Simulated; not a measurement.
# Mg2Cr4As8, r2SCAN: a self-consistent calculation at fixed positions

Program: an electronic-structure code (development build), plane waves with its own PAW datasets. The cell is a known structure type with other elements put in, then strained and with its atoms displaced. It was generated, and needn't be a real material.

## Input

Lengths are in Å, energies in eV and positions fractional. Keys for the starting density, mixing and convergence are left out.

```yaml
crystal:
  lattice:
    - [0.07934, 4.970331, 4.900195]
    - [4.868901, 0.05601, 4.923525]
    - [4.962381, 5.08714, -0.03747]
  atoms:
    - { symbol: Mg, position: [0.131944, 0.10735, 0.150869] }
    - { symbol: Mg, position: [0.882827, 0.879222, 0.863569] }
    - { symbol: Cr, position: [0.505199, 0.503625, 0.498413] }
    - { symbol: Cr, position: [0.005897, 0.504311, 0.505739] }
    - { symbol: Cr, position: [0.50234, 0.512636, 0.028925] }
    - { symbol: Cr, position: [0.509629, 0.968649, 0.50858] }
    - { symbol: As, position: [0.250441, 0.238858, 0.283318] }
    - { symbol: As, position: [0.286236, 0.726802, 0.75673] }
    - { symbol: As, position: [0.252155, 0.286845, 0.682036] }
    - { symbol: As, position: [0.742422, 0.276857, 0.746005] }
    - { symbol: As, position: [0.738086, 0.247399, 0.258888] }
    - { symbol: As, position: [0.761625, 0.719345, 0.725086] }
    - { symbol: As, position: [0.268211, 0.72768, 0.235794] }
    - { symbol: As, position: [0.748623, 0.741473, 0.276676] }
kpoints:
  mp_grid: { grid: [3, 3, 3], shift: [0.5, 0.0, 0.0] }
magnetization:
  spin_polarized: false
scf:
  occupations: { method: fermi_dirac }
  lower_state_search: "off"
hamiltonian:
  pseudopotentials: { kind: paw }
  xc: r2scan
basis:
  ecutwfc: 500
```

## Result

- Free energy: -56292.8594 eV per cell, -4020.9185 eV per atom (its zero depends on the PAW datasets)
- Energy extrapolated to zero smearing: -56292.6359 eV per cell
- Valence electrons: 196
- k-points at the start of the run: 14
- Spin: not polarised

Electrons near each atom are the smooth valence density's integral over a sphere (radii in Å: Mg 1.40, Cr 1.40, As 1.40). The spheres may overlap, only waves up to 11 Å⁻¹ are summed, and the values aren't ionic charges.

| Atom | Electrons |
|---|---|
| Mg 1 | 9.86 |
| Mg 2 | 9.65 |
| Cr 3 | 13.78 |
| Cr 4 | 14.34 |
| Cr 5 | 14.05 |
| Cr 6 | 13.94 |
| As 7 | 14.36 |
| As 8 | 14.46 |
| As 9 | 14.52 |
| As 10 | 14.33 |
| As 11 | 14.41 |
| As 12 | 14.65 |
| As 13 | 14.73 |
| As 14 | 14.44 |

Long-wave Fourier components of the smooth valence density, as its integral over the cell times exp(-iG·r), in electrons:

| h k l | d, Å | Re | Im |
|---|---|---|---|
| 0 0 1 | 5.793 | -25.9 | -2.58 |
| 1 1 1 | 5.735 | 25.3 | -1.90 |
| 0 1 0 | 5.649 | -22.7 | 4.57 |
| 1 0 0 | 5.614 | -17.5 | 0.65 |
| 1 0 1 | 4.998 | -3.11 | 2.70 |
| 1 1 0 | 4.930 | 1.65 | -3.81 |
| 0 1 1 | 4.874 | -0.17 | -0.82 |
| 1 1 2 | 3.552 | -19.6 | 2.39 |
| 0 1 -1 | 3.531 | 17.4 | 9.76 |
| 2 1 1 | 3.489 | -15.5 | -0.30 |
| 1 0 -1 | 3.470 | 15.8 | -1.11 |
| 1 2 1 | 3.462 | -16.6 | 11.6 |
| 1 -1 0 | 3.430 | 15.8 | 3.96 |
| 1 0 2 | 3.044 | -31.5 | 1.99 |

This state isn't known to be the ground state.
